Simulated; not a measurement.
# Ba2Au2B2Se8, a composed functional: a self-consistent calculation at fixed positions

Program: an electronic-structure code (development build), plane waves with its own PAW datasets. The cell is a known structure type with other elements put in, at an estimated volume. It was generated, and needn't be a real material.

## Input

Lengths are in Å, energies in eV and positions fractional. Keys for the starting density, mixing and convergence are left out.

```yaml
crystal:
  lattice:
    - [-10.756685, 0.0, 0.0]
    - [0.0, -5.272257, 3.194367]
    - [0.0, 5.272257, 3.194367]
  atoms:
    - { symbol: Ba, position: [0.0, 0.99968, 0.99968] }
    - { symbol: Ba, position: [0.5, 0.99968, 0.99968] }
    - { symbol: Au, position: [0.75, 0.60214, 0.26426] }
    - { symbol: Au, position: [0.25, 0.26426, 0.60214] }
    - { symbol: B, position: [0.75, 0.26324, 0.69656] }
    - { symbol: B, position: [0.25, 0.69656, 0.26324] }
    - { symbol: Se, position: [0.41699, 0.92513, 0.46627] }
    - { symbol: Se, position: [0.58301, 0.46627, 0.92513] }
    - { symbol: Se, position: [0.08301, 0.92513, 0.46627] }
    - { symbol: Se, position: [0.91699, 0.46627, 0.92513] }
    - { symbol: Se, position: [0.75, 0.89248, 0.69392] }
    - { symbol: Se, position: [0.25, 0.69392, 0.89248] }
    - { symbol: Se, position: [0.75, 0.18434, 0.30746] }
    - { symbol: Se, position: [0.25, 0.30746, 0.18434] }
kpoints:
  mp_grid: { grid: [2, 4, 4], shift: [0.0, 0.5, 0.5] }
magnetization:
  spin_polarized: false
scf:
  occupations: { method: fermi_dirac }
  lower_state_search: "off"
hamiltonian:
  pseudopotentials: { kind: paw }
  xc:
    exchange: { pbe: { weight: 1.0, kappa: 0.953, mu: 0.11 } }
    correlation: { pbe: { weight: 1.0, beta: 0.0884 } }
basis:
  ecutwfc: 420
```

## Result

- Free energy: -81126.5888 eV per cell, -5794.7563 eV per atom (its zero depends on the PAW datasets)
- Energy extrapolated to zero smearing: -81126.4094 eV per cell
- Valence electrons: 192
- k-points at the start of the run: 12
- Spin: not polarised

Electrons near each atom are the smooth valence density's integral over a sphere (radii in Å: Ba 1.40, Au 1.40, B 1.15, Se 1.40). The spheres may overlap, only waves up to 11 Å⁻¹ are summed, and the values aren't ionic charges.

| Atom | Electrons |
|---|---|
| Ba 1 | 7.43 |
| Ba 2 | 7.43 |
| Au 3 | 17.83 |
| Au 4 | 17.83 |
| B 5 | 2.42 |
| B 6 | 2.42 |
| Se 7 | 14.95 |
| Se 8 | 14.95 |
| Se 9 | 14.95 |
| Se 10 | 14.95 |
| Se 11 | 15.04 |
| Se 12 | 15.04 |
| Se 13 | 14.93 |
| Se 14 | 14.93 |

Long-wave Fourier components of the smooth valence density, as its integral over the cell times exp(-iG·r), in electrons:

| h k l | d, Å | Re | Im |
|---|---|---|---|
| 0 1 0 | 5.464 | 2.83 | -3.72 |
| 0 0 1 | 5.464 | 2.83 | -3.72 |
| 2 0 0 | 5.378 | -50.8 | 0.00 |
| 0 1 -1 | 5.272 | -32.5 | 0.00 |
| 1 0 1 | 4.872 | 7.75 | 10.3 |
| 1 0 -1 | 4.872 | -7.75 | 10.3 |
| 1 1 0 | 4.872 | -7.75 | -10.3 |
| 1 -1 0 | 4.872 | 7.75 | -10.3 |
| 1 1 -1 | 4.734 | 24.3 | 0.00 |
| 1 -1 1 | 4.734 | -24.3 | 0.00 |
| 2 0 1 | 3.833 | 15.9 | 12.2 |
| 2 0 -1 | 3.833 | 15.9 | -12.2 |
| 2 1 0 | 3.833 | 15.9 | 12.2 |
| 2 -1 0 | 3.833 | 15.9 | -12.2 |

This state isn't known to be the ground state.
